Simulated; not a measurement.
# Al2Si2Ce2, a composed functional: a self-consistent calculation at fixed positions

Program: an electronic-structure code (development build), plane waves with its own PAW datasets. The cell is a known structure type with other elements put in, at an estimated volume. It was generated, and needn't be a real material.

## Input

Lengths are in Å, energies in eV and positions fractional. Keys for the starting density, mixing and convergence are left out.

```yaml
crystal:
  lattice:
    - [4.333879, 0.0, 0.0]
    - [0.0, 4.333879, 0.0]
    - [0.0, 0.0, 7.733904]
  atoms:
    - { symbol: Al, position: [0.75, 0.25, 0.0] }
    - { symbol: Al, position: [0.25, 0.75, 0.0] }
    - { symbol: Si, position: [0.25, 0.25, 0.223] }
    - { symbol: Si, position: [0.75, 0.75, 0.777] }
    - { symbol: Ce, position: [0.25, 0.25, 0.622] }
    - { symbol: Ce, position: [0.75, 0.75, 0.378] }
kpoints:
  mp_grid: { grid: [4, 4, 3], shift: [0.5, 0.5, 0.0] }
magnetization:
  spin_polarized: false
scf:
  occupations: { method: fermi_dirac, width: 0.0954 }
  lower_state_search: "off"
hamiltonian:
  pseudopotentials: { kind: paw }
  xc: { exchange: { rpw86: 0.27, rpbe: 0.73 }, correlation: lyp }
basis:
  ecutwfc: 420
```

## Result

- Free energy: -15556.6824 eV per cell, -2592.7804 eV per atom (its zero depends on the PAW datasets)
- Energy extrapolated to zero smearing: -15556.4385 eV per cell
- Valence electrons: 38
- k-points at the start of the run: 6
- Spin: not polarised

Electrons near each atom are the smooth valence density's integral over a sphere (radii in Å: Al 1.40, Si 1.40, Ce 1.40). The spheres may overlap, only waves up to 11 Å⁻¹ are summed, and the values aren't ionic charges.

| Atom | Electrons |
|---|---|
| Al 1 | 1.95 |
| Al 2 | 1.95 |
| Si 3 | 3.23 |
| Si 4 | 3.23 |
| Ce 5 | 9.34 |
| Ce 6 | 9.34 |

Long-wave Fourier components of the smooth valence density, as its integral over the cell times exp(-iG·r), in electrons:

| h k l | d, Å | Re | Im |
|---|---|---|---|
| 0 0 1 | 7.734 | -8.87 | 0.00 |
| 0 0 2 | 3.867 | -0.87 | 0.00 |
| 0 1 1 | 3.781 | 5.05 | 0.00 |
| 0 1 -1 | 3.781 | -5.05 | 0.00 |
| 1 0 1 | 3.781 | 5.05 | 0.00 |
| 1 0 -1 | 3.781 | -5.05 | 0.00 |
| 1 1 0 | 3.064 | -10.6 | 0.00 |
| 1 -1 0 | 3.064 | 10.6 | 0.00 |
| 0 1 2 | 2.885 | -9.16 | 0.00 |
| 0 1 -2 | 2.885 | 9.16 | 0.00 |
| 1 0 2 | 2.885 | -9.16 | 0.00 |
| 1 0 -2 | 2.885 | 9.16 | 0.00 |
| 1 1 1 | 2.849 | 6.44 | 0.00 |
| 1 1 -1 | 2.849 | 6.44 | 0.00 |

This state isn't known to be the ground state.
